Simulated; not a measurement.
# K4Sb2, PBE with spin-orbit coupling: a self-consistent calculation at fixed positions

Program: an electronic-structure code (development build), plane waves with its own PAW datasets. The cell is a known structure type with other elements put in, at an estimated volume. It was generated, and needn't be a real material.

## Input

Lengths are in Å, energies in eV and positions fractional. Keys for the starting density, mixing and convergence are left out.

```yaml
crystal:
  lattice:
    - [0.0, 5.233044, 0.0]
    - [5.233044, 0.0, 0.0]
    - [2.616522, 2.616522, -9.104471]
  atoms:
    - { symbol: K, position: [0.5, 0.0, 0.0] }
    - { symbol: K, position: [0.0, 0.5, 0.0] }
    - { symbol: K, position: [0.32825, 0.32825, 0.3435] }
    - { symbol: K, position: [0.67175, 0.67175, 0.6565] }
    - { symbol: Sb, position: [0.13666, 0.13666, 0.72668] }
    - { symbol: Sb, position: [0.86334, 0.86334, 0.27332] }
kpoints:
  mp_grid: { grid: [4, 4, 2], shift: [0.0, 0.0, 0.5] }
magnetization:
  noncollinear: true
  spin_orbit: true
scf:
  occupations: { method: fermi_dirac, width: 0.0649 }
hamiltonian:
  pseudopotentials: { kind: paw_fr }
  xc: pbe
basis:
  ecutwfc: 420
```

## Result

- Free energy: -19126.1632 eV per cell, -3187.6939 eV per atom (its zero depends on the PAW datasets)
- Energy extrapolated to zero smearing: -19126.1054 eV per cell
- Valence electrons: 66
- k-points at the start of the run: 10
- Spin: spinor wavefunctions, with every site's spin moment under 0.01 μB

Electrons near each atom are the smooth valence density's integral over a sphere (radii in Å: K 1.40, Sb 1.40). The spheres may overlap, only waves up to 11 Å⁻¹ are summed, and the values aren't ionic charges.

| Atom | Electrons |
|---|---|
| K 1 | 7.85 |
| K 2 | 7.85 |
| K 3 | 7.83 |
| K 4 | 7.83 |
| Sb 5 | 13.03 |
| Sb 6 | 13.03 |

Long-wave Fourier components of the smooth valence density, as its integral over the cell times exp(-iG·r), in electrons:

| h k l | d, Å | Re | Im |
|---|---|---|---|
| 0 0 1 | 9.104 | 3.10 | 0.00 |
| 0 1 0 | 5.029 | 9.66 | 0.00 |
| 0 1 1 | 5.029 | 9.66 | 0.00 |
| 1 0 0 | 5.029 | 9.66 | 0.00 |
| 1 0 1 | 5.029 | 9.66 | 0.00 |
| 0 0 2 | 4.552 | -14.5 | 0.00 |
| 0 1 2 | 3.963 | -5.87 | 0.00 |
| 0 1 -1 | 3.963 | -5.87 | 0.00 |
| 1 0 2 | 3.963 | -5.87 | 0.00 |
| 1 0 -1 | 3.963 | -5.87 | 0.00 |
| 1 1 1 | 3.700 | 20.6 | 0.00 |
| 1 -1 0 | 3.700 | 20.6 | 0.00 |
| 1 1 0 | 3.428 | -20.3 | 0.00 |
| 1 1 2 | 3.428 | -20.3 | 0.00 |

A later search on this cell and these settings reached a state 3.7 meV per atom lower, so the state above isn't the ground state.
